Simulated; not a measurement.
# Cr4Pd2O8, a composed functional +U: a self-consistent calculation at fixed positions

Program: an electronic-structure code (development build), plane waves with its own PAW datasets. The cell is a known structure type with other elements put in, at an estimated volume. It was generated, and needn't be a real material.

## Input

Lengths are in Å, energies in eV and positions fractional. Keys for the starting density, mixing and convergence are left out.

```yaml
crystal:
  lattice:
    - [0.0, 4.16211797, 4.16211797]
    - [4.16211797, 0.0, 4.16211797]
    - [4.16211797, 4.16211797, 0.0]
  atoms:
    - { symbol: Cr, position: [0.5, 0.5, 0.5] }
    - { symbol: Cr, position: [0.0, 0.5, 0.5] }
    - { symbol: Cr, position: [0.5, 0.5, 0.0] }
    - { symbol: Cr, position: [0.5, 0.0, 0.5] }
    - { symbol: Pd, position: [0.875, 0.875, 0.875] }
    - { symbol: Pd, position: [0.125, 0.125, 0.125] }
    - { symbol: O, position: [0.25, 0.25, 0.25] }
    - { symbol: O, position: [0.25, 0.75, 0.75] }
    - { symbol: O, position: [0.25, 0.25, 0.75] }
    - { symbol: O, position: [0.75, 0.25, 0.75] }
    - { symbol: O, position: [0.75, 0.25, 0.25] }
    - { symbol: O, position: [0.75, 0.75, 0.75] }
    - { symbol: O, position: [0.25, 0.75, 0.25] }
    - { symbol: O, position: [0.75, 0.75, 0.25] }
kpoints:
  mp_grid: { grid: [4, 4, 4], shift: [0.0, 0.0, 0.0] }
magnetization:
  spin_polarized: false
scf:
  occupations: { method: gaussian, width: 0.0695 }
  lower_state_search: "off"
hamiltonian:
  pseudopotentials: { kind: paw }
  xc: { exchange: pbe, correlation: pbe }
  hubbard:
    projectors: all-electron-ortho-atomic
    sites: [{ species: Cr, l: d, u_eff: 3.9 }]
basis:
  ecutwfc: 420
```

## Result

- Free energy: -31967.9441 eV per cell, -2283.4246 eV per atom (its zero depends on the PAW datasets)
- Energy extrapolated to zero smearing: -31967.9301 eV per cell
- Valence electrons: 140
- k-points at the start of the run: 8
- Spin: not polarised

Electrons near each atom are the smooth valence density's integral over a sphere (radii in Å: Cr 1.40, Pd 1.40, O 0.95). The spheres may overlap, only waves up to 11 Å⁻¹ are summed, and the values aren't ionic charges.

| Atom | Electrons |
|---|---|
| Cr 1 | 13.67 |
| Cr 2 | 13.67 |
| Cr 3 | 13.67 |
| Cr 4 | 13.67 |
| Pd 5 | 18.81 |
| Pd 6 | 18.81 |
| O 7 | 5.79 |
| O 8 | 5.79 |
| O 9 | 5.79 |
| O 10 | 5.79 |
| O 11 | 5.79 |
| O 12 | 5.79 |
| O 13 | 5.79 |
| O 14 | 5.79 |

Eigenvalues of the Hubbard occupation matrices (for one spin):

- Cr 1 3d: 0.22 0.22 0.24 0.82 0.82
- Cr 2 3d: 0.22 0.22 0.24 0.82 0.82
- Cr 3 3d: 0.22 0.22 0.24 0.82 0.82
- Cr 4 3d: 0.22 0.22 0.24 0.82 0.82

Long-wave Fourier components of the smooth valence density, as its integral over the cell times exp(-iG·r), in electrons:

| h k l | d, Å | Re | Im |
|---|---|---|---|
| 0 0 1 | 4.806 | -2.33 | 0.00 |
| 0 1 0 | 4.806 | -2.33 | 0.00 |
| 1 0 0 | 4.806 | -2.33 | 0.00 |
| 1 1 1 | 4.806 | 2.33 | 0.00 |
| 0 1 -1 | 2.943 | 22.4 | 0.00 |
| 1 0 -1 | 2.943 | 22.4 | 0.00 |
| 1 1 2 | 2.943 | -22.4 | 0.00 |
| 1 2 1 | 2.943 | -22.4 | 0.00 |
| 1 -1 0 | 2.943 | 22.4 | 0.00 |
| 2 1 1 | 2.943 | -22.4 | 0.00 |
| 0 1 2 | 2.510 | -30.4 | 0.00 |
| 0 2 1 | 2.510 | -30.4 | 0.00 |
| 1 0 2 | 2.510 | -30.4 | 0.00 |
| 1 1 -1 | 2.510 | 30.4 | 0.00 |

A later search on this cell and these settings reached a lower state, so the state above isn't the ground state.
